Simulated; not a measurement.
# Cs2Au2Te2, PBE: a self-consistent calculation at fixed positions

Program: an electronic-structure code (development build), plane waves with its own PAW datasets. The cell is strained, with displaced atoms. It was generated, and needn't be a real material.

## Input

Lengths are in Å, energies in eV and positions fractional. Keys for the starting density, mixing and convergence are left out.

```yaml
crystal:
  lattice:
    - [6.003732, -0.00956, 0.005078]
    - [-0.008199, 5.152345, 0.008837]
    - [0.005863, 0.011897, 6.956929]
  atoms:
    - { symbol: Cs, position: [0.266855, 0.524572, 0.709337] }
    - { symbol: Cs, position: [0.758705, 0.488671, 0.298838] }
    - { symbol: Au, position: [0.007162, 0.005055, 0.003201] }
    - { symbol: Au, position: [0.497594, 0.024137, 0.983834] }
    - { symbol: Te, position: [0.239868, 0.989579, 0.314047] }
    - { symbol: Te, position: [0.745389, 0.990701, 0.690101] }
kpoints:
  mp_grid: { grid: [3, 4, 3], shift: [0.0, 0.5, 0.5] }
magnetization:
  spin_polarized: false
scf:
  occupations: { method: fermi_dirac }
  lower_state_search: "off"
hamiltonian:
  pseudopotentials: { kind: paw }
  xc: pbe
basis:
  ecutwfc: 420
```

## Result

- Free energy: -51603.9259 eV per cell, -8600.6543 eV per atom (its zero depends on the PAW datasets)
- Energy extrapolated to zero smearing: -51603.9258 eV per cell
- Valence electrons: 88
- k-points at the start of the run: 18
- Spin: not polarised

Electrons near each atom are the smooth valence density's integral over a sphere (radii in Å: Cs 1.40, Au 1.40, Te 1.40). The spheres may overlap, only waves up to 11 Å⁻¹ are summed, and the values aren't ionic charges.

| Atom | Electrons |
|---|---|
| Cs 1 | 6.71 |
| Cs 2 | 6.70 |
| Au 3 | 17.88 |
| Au 4 | 17.89 |
| Te 5 | 14.18 |
| Te 6 | 14.22 |

Long-wave Fourier components of the smooth valence density, as the integral over the cell of the density times exp(-iG·r), in electrons:

| h k l | d, Å | Re | Im |
|---|---|---|---|
| 0 0 1 | 6.957 | 19.6 | 1.64 |
| 1 0 0 | 6.004 | 0.13 | -0.97 |
| 0 1 0 | 5.152 | 46.1 | -0.82 |
| 1 0 1 | 4.549 | -12.8 | -4.64 |
| 1 0 -1 | 4.541 | 12.7 | 2.85 |
| 0 1 1 | 4.147 | 21.9 | -2.01 |
| 0 1 -1 | 4.134 | 23.4 | -4.53 |
| 1 -1 0 | 3.916 | -0.28 | -2.50 |
| 1 1 0 | 3.904 | 1.80 | 0.73 |
| 0 0 2 | 3.478 | 4.26 | 2.89 |
| 1 -1 -1 | 3.415 | 26.5 | -0.92 |
| 1 -1 1 | 3.410 | -25.8 | -2.88 |
| 1 1 1 | 3.410 | -26.7 | -1.56 |
| 1 1 -1 | 3.399 | 26.0 | 4.00 |

This state isn't known to be the ground state.
